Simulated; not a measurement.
# MnCl2, PBE: a self-consistent calculation at fixed positions

Program: an electronic-structure code (development build), plane waves with its own PAW datasets. The cell is a known structure type with other elements put in, at an estimated volume. It was generated, and needn't be a real material.

## Input

Lengths are in Å, energies in eV and positions fractional. Keys for the starting density, mixing and convergence are left out.

```yaml
crystal:
  lattice:
    - [3.64620404, 0.0, 0.0]
    - [-1.82310202, 3.15770569, 0.0]
    - [-1.82310202, 1.05256522, 5.90506711]
  atoms:
    - { symbol: Mn, position: [0.0, 0.0, 0.0], spin: 4.5, spin_axis: [1.0, 0.0, 0.0] }
    - { symbol: Cl, position: [0.58833, 0.41167, 0.765] }
    - { symbol: Cl, position: [0.41167, 0.58833, 0.235] }
kpoints:
  mp_grid: { grid: [6, 6, 3], shift: [0.0, 0.0, 0.5] }
magnetization:
  noncollinear: true
  spin_orbit: false
  spin_spiral: { q: [0.5, 0.0, 0.0] }
scf:
  occupations: { method: fermi_dirac }
hamiltonian:
  pseudopotentials: { kind: paw }
  xc: pbe
basis:
  ecutwfc: 420
```

## Result

- Free energy: -6060.9603 eV per cell, -2020.3201 eV per atom (its zero depends on the PAW datasets)
- Energy extrapolated to zero smearing: -6060.9602 eV per cell
- Valence electrons: 29
- k-points at the start of the run: 56
- Spin: spinor wavefunctions

Electrons near each atom are the smooth valence density's integral over a sphere (radii in Å: Mn 1.40, Cl 1.28). The spheres may overlap, only waves up to 11 Å⁻¹ are summed, and the values aren't ionic charges. The spin moments are the program's own, under a smooth weight round each atom that overlaps its neighbours', so an atom can show some of a neighbour's spin and they needn't add up to the total. Each is in the spiral's frame at its atom.

| Atom | Electrons | Spin moment (x, y, z), μB |
|---|---|---|
| Mn 1 | 13.95 | 4.14, 0.00, 0.00 |
| Cl 2 | 6.26 | 0.01, 0.05, 0.00 |
| Cl 3 | 6.26 | 0.01, -0.05, 0.00 |

Long-wave Fourier components of the smooth valence density, as its integral over the cell times exp(-iG·r), in electrons:

| h k l | d, Å | Re | Im |
|---|---|---|---|
| 0 0 1 | 5.905 | 14.4 | 0.00 |
| 0 1 0 | 3.109 | 4.24 | 0.00 |
| 1 0 0 | 3.109 | 4.25 | 0.00 |
| 1 -1 -1 | 3.109 | 4.24 | 0.00 |
| 0 1 1 | 2.974 | 13.3 | 0.00 |
| 1 0 -1 | 2.974 | 13.3 | 0.00 |
| 1 -1 0 | 2.974 | 13.3 | 0.00 |
| 0 0 2 | 2.953 | 3.54 | 0.00 |
| 1 0 1 | 2.571 | 6.01 | 0.00 |
| 1 -1 -2 | 2.571 | 6.00 | 0.00 |
| 0 1 -1 | 2.571 | 6.00 | 0.00 |
| 0 1 2 | 2.357 | 13.0 | 0.00 |
| 1 0 -2 | 2.357 | 13.0 | 0.00 |
| 1 -1 1 | 2.357 | 13.0 | 0.00 |

This state isn't known to be the ground state.
